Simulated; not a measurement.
# Sm2S4Rb2, r2SCAN with spin-orbit coupling: a self-consistent calculation at fixed positions

Program: an electronic-structure code (development build), plane waves with its own PAW datasets. The cell is a known structure type with other elements put in, at an estimated volume. It was generated, and needn't be a real material.

## Input

Lengths are in Å, energies in eV and positions fractional. Keys for the starting density, mixing and convergence are left out.

```yaml
crystal:
  lattice:
    - [0.0, 7.10726, 0.0]
    - [4.103382, 0.0, 0.0]
    - [0.0, -2.369087, 7.709841]
  atoms:
    - { symbol: Sm, position: [0.0, 0.5, 0.5], spin: 5, spin_axis: [0.0, -0.29373, 0.95589] }
    - { symbol: Sm, position: [0.5, 0.0, 0.5], spin: -5, spin_axis: [0.0, -0.29373, 0.95589] }
    - { symbol: S, position: [0.2312, 0.0, 0.6936] }
    - { symbol: S, position: [0.7312, 0.5, 0.6936] }
    - { symbol: S, position: [0.2688, 0.5, 0.3064] }
    - { symbol: S, position: [0.7688, 0.0, 0.3064] }
    - { symbol: Rb, position: [0.0, 0.0, 0.0] }
    - { symbol: Rb, position: [0.5, 0.5, 0.0] }
kpoints:
  mp_grid: { grid: [3, 5, 3], shift: [0.0, 0.5, 0.0] }
magnetization:
  noncollinear: true
  spin_orbit: true
scf:
  occupations: { method: fermi_dirac }
hamiltonian:
  pseudopotentials: { kind: paw_fr }
  xc: r2scan
basis:
  ecutwfc: 500
```

## Result

- Free energy: -26667.5832 eV per cell, -3333.4479 eV per atom (its zero depends on the PAW datasets)
- Energy extrapolated to zero smearing: -26667.5734 eV per cell
- Valence electrons: 74
- k-points at the start of the run: 15
- Spin: spinor wavefunctions
- Total spin moment of the cell: about (0.0, 0.0, 0.0) μB

Electrons near each atom are the smooth valence density's integral over a sphere (radii in Å: Sm 1.40, S 1.32, Rb 1.40). The spheres may overlap, only waves up to 11 Å⁻¹ are summed, and the values aren't ionic charges. The spin moments are the program's own, under a smooth weight round each atom that overlaps its neighbours', so an atom can show some of a neighbour's spin and they needn't add up to the total.

| Atom | Electrons | Spin moment (x, y, z), μB |
|---|---|---|
| Sm 1 | 13.60 | 0.00, -1.44, 4.68 |
| Sm 2 | 13.60 | 0.00, 1.44, -4.68 |
| S 3 | 5.40 | 0.00, 0.01, -0.03 |
| S 4 | 5.40 | 0.00, -0.01, 0.03 |
| S 5 | 5.40 | 0.00, -0.01, 0.03 |
| S 6 | 5.40 | 0.00, 0.01, -0.03 |
| Rb 7 | 7.48 | 0.00, 0.00, 0.00 |
| Rb 8 | 7.48 | 0.00, 0.00, 0.00 |

Long-wave Fourier components of the smooth valence density, as its integral over the cell times exp(-iG·r), in electrons:

| h k l | d, Å | Re | Im |
|---|---|---|---|
| 0 0 1 | 7.710 | -20.4 | 0.00 |
| 0 0 2 | 3.855 | 20.3 | 0.00 |
| 1 1 0 | 3.512 | -8.03 | 0.00 |
| 1 -1 0 | 3.512 | -8.03 | 0.00 |
| 2 0 -1 | 3.512 | -8.04 | 0.00 |
| 1 1 -1 | 3.397 | 16.1 | 0.00 |
| 1 -1 -1 | 3.397 | 16.1 | 0.00 |
| 2 0 0 | 3.397 | 16.2 | 0.00 |
| 1 1 1 | 3.028 | 35.7 | 0.00 |
| 1 -1 1 | 3.028 | 35.7 | 0.00 |
| 2 0 -2 | 3.028 | 35.7 | 0.00 |
| 1 1 -2 | 2.818 | -3.25 | 0.00 |
| 1 -1 -2 | 2.818 | -3.25 | 0.00 |
| 2 0 1 | 2.818 | -3.22 | 0.00 |

This state isn't known to be the ground state. An open f shell has many self-consistent states, and a run often ends in a higher one.
